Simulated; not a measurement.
# Cu4Sr2Sb6, a composed functional: a self-consistent calculation at fixed positions

Program: an electronic-structure code (development build), plane waves with its own PAW datasets. The cell is a known structure type with other elements put in, at an estimated volume. It was generated, and needn't be a real material.

## Input

Lengths are in Å, energies in eV and positions fractional. Keys for the starting density, mixing and convergence are left out.

```yaml
crystal:
  lattice:
    - [4.60632738, 0.0, 0.0]
    - [0.0, 12.59756411, 0.0]
    - [0.0, 0.0, 3.88963197]
  atoms:
    - { symbol: Cu, position: [0.75, 0.0711, 0.2456] }
    - { symbol: Cu, position: [0.75, 0.4289, 0.2456] }
    - { symbol: Cu, position: [0.25, 0.9289, 0.7544] }
    - { symbol: Cu, position: [0.25, 0.5711, 0.7544] }
    - { symbol: Sr, position: [0.25, 0.25, 0.753] }
    - { symbol: Sr, position: [0.75, 0.75, 0.247] }
    - { symbol: Sb, position: [0.25, 0.0698, 0.24] }
    - { symbol: Sb, position: [0.25, 0.4302, 0.24] }
    - { symbol: Sb, position: [0.75, 0.9302, 0.76] }
    - { symbol: Sb, position: [0.75, 0.5698, 0.76] }
    - { symbol: Sb, position: [0.75, 0.25, 0.5095] }
    - { symbol: Sb, position: [0.25, 0.75, 0.4905] }
kpoints:
  mp_grid: { grid: [4, 2, 5], shift: [0.5, 0.5, 0.0] }
magnetization:
  spin_polarized: false
scf:
  occupations: { method: cold, width: 0.2253 }
  lower_state_search: "off"
hamiltonian:
  pseudopotentials: { kind: paw }
  xc: { exchange: r2scan, correlation: pbesol }
basis:
  ecutwfc: 500
```

## Result

- Free energy: -72705.4135 eV per cell, -6058.7845 eV per atom (its zero depends on the PAW datasets)
- Energy extrapolated to zero smearing: -72705.4045 eV per cell
- Valence electrons: 186
- k-points at the start of the run: 6
- Spin: not polarised

Electrons near each atom are the smooth valence density's integral over a sphere (radii in Å: Cu 1.40, Sr 1.40, Sb 1.40). The spheres may overlap, only waves up to 11 Å⁻¹ are summed, and the values aren't ionic charges.

| Atom | Electrons |
|---|---|
| Cu 1 | 19.14 |
| Cu 2 | 19.14 |
| Cu 3 | 19.14 |
| Cu 4 | 19.14 |
| Sr 5 | 8.66 |
| Sr 6 | 8.66 |
| Sb 7 | 13.51 |
| Sb 8 | 13.51 |
| Sb 9 | 13.51 |
| Sb 10 | 13.51 |
| Sb 11 | 13.62 |
| Sb 12 | 13.62 |

Long-wave Fourier components of the smooth valence density, as its integral over the cell times exp(-iG·r), in electrons:

| h k l | d, Å | Re | Im |
|---|---|---|---|
| 0 2 0 | 6.299 | 35.5 | 0.00 |
| 1 1 0 | 4.326 | 18.9 | 0.00 |
| 1 -1 0 | 4.326 | -18.9 | 0.00 |
| 0 0 1 | 3.890 | -16.7 | 0.00 |
| 0 1 1 | 3.716 | -32.1 | 0.00 |
| 0 1 -1 | 3.716 | 32.1 | 0.00 |
| 0 2 1 | 3.309 | 21.6 | 0.00 |
| 0 2 -1 | 3.309 | 21.6 | 0.00 |
| 0 4 0 | 3.149 | 8.94 | 0.00 |
| 1 3 0 | 3.103 | 13.5 | 0.00 |
| 1 -3 0 | 3.103 | -13.5 | 0.00 |
| 1 0 1 | 2.972 | 30.8 | 0.00 |
| 1 0 -1 | 2.972 | -30.8 | 0.00 |
| 1 1 1 | 2.892 | -17.7 | 0.00 |

This state isn't known to be the ground state.
